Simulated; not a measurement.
# Ba8Ge4, r2SCAN: a self-consistent calculation at fixed positions

Program: an electronic-structure code (development build), plane waves with its own PAW datasets. The cell matches entry 7222934 of the Crystallography Open Database, at 1.011 times its volume per atom.

## Input

Lengths are in Å, energies in eV and positions fractional. Keys for the starting density, mixing and convergence are left out.

```yaml
crystal:
  lattice:
    - [8.41080492, 0.0, 0.0]
    - [0.0, 5.5001445, 0.0]
    - [0.0, 0.0, 10.07690708]
  atoms:
    - { symbol: Ba, position: [0.517, 0.25, 0.677] }
    - { symbol: Ba, position: [0.983, 0.75, 0.177] }
    - { symbol: Ba, position: [0.017, 0.25, 0.823] }
    - { symbol: Ba, position: [0.483, 0.75, 0.323] }
    - { symbol: Ba, position: [0.653, 0.25, 0.084] }
    - { symbol: Ba, position: [0.847, 0.75, 0.584] }
    - { symbol: Ba, position: [0.153, 0.25, 0.416] }
    - { symbol: Ba, position: [0.347, 0.75, 0.916] }
    - { symbol: Ge, position: [0.252, 0.25, 0.097] }
    - { symbol: Ge, position: [0.248, 0.75, 0.597] }
    - { symbol: Ge, position: [0.752, 0.25, 0.403] }
    - { symbol: Ge, position: [0.748, 0.75, 0.903] }
kpoints:
  mp_grid: { grid: [2, 3, 2], shift: [0.0, 0.0, 0.0] }
magnetization:
  spin_polarized: false
scf:
  occupations: { method: cold, width: 0.0402 }
  lower_state_search: "off"
hamiltonian:
  pseudopotentials: { kind: paw }
  xc: r2scan
basis:
  ecutwfc: 500
```

## Result

- Free energy: -64934.9282 eV per cell, -5411.2440 eV per atom (its zero depends on the PAW datasets)
- Energy extrapolated to zero smearing: -64934.9282 eV per cell
- Valence electrons: 136
- k-points at the start of the run: 8
- Spin: not polarised

Electrons near each atom are the smooth valence density's integral over a sphere (radii in Å: Ba 1.40, Ge 1.40). The spheres may overlap, only waves up to 11 Å⁻¹ are summed, and the values aren't ionic charges.

| Atom | Electrons |
|---|---|
| Ba 1 | 7.34 |
| Ba 2 | 7.34 |
| Ba 3 | 7.34 |
| Ba 4 | 7.34 |
| Ba 5 | 7.37 |
| Ba 6 | 7.37 |
| Ba 7 | 7.37 |
| Ba 8 | 7.37 |
| Ge 9 | 12.84 |
| Ge 10 | 12.84 |
| Ge 11 | 12.84 |
| Ge 12 | 12.84 |

Long-wave Fourier components of the smooth valence density, as its integral over the cell times exp(-iG·r), in electrons:

| h k l | d, Å | Re | Im |
|---|---|---|---|
| 1 0 1 | 6.457 | -2.23 | 0.00 |
| 1 0 -1 | 6.457 | -2.23 | 0.00 |
| 0 0 2 | 5.038 | 14.1 | 0.00 |
| 0 1 1 | 4.828 | -18.2 | 0.00 |
| 0 1 -1 | 4.828 | 18.2 | 0.00 |
| 1 0 2 | 4.322 | -26.1 | 0.00 |
| 1 0 -2 | 4.322 | 26.1 | 0.00 |
| 2 0 0 | 4.205 | -32.6 | 0.00 |
| 1 1 1 | 4.187 | -23.6 | 0.00 |
| 1 1 -1 | 4.187 | -23.6 | 0.00 |
| 1 -1 1 | 4.187 | 23.6 | 0.00 |
| 1 -1 -1 | 4.187 | 23.6 | 0.00 |
| 2 0 1 | 3.881 | -5.01 | 0.00 |
| 2 0 -1 | 3.881 | 5.01 | 0.00 |

This state isn't known to be the ground state.
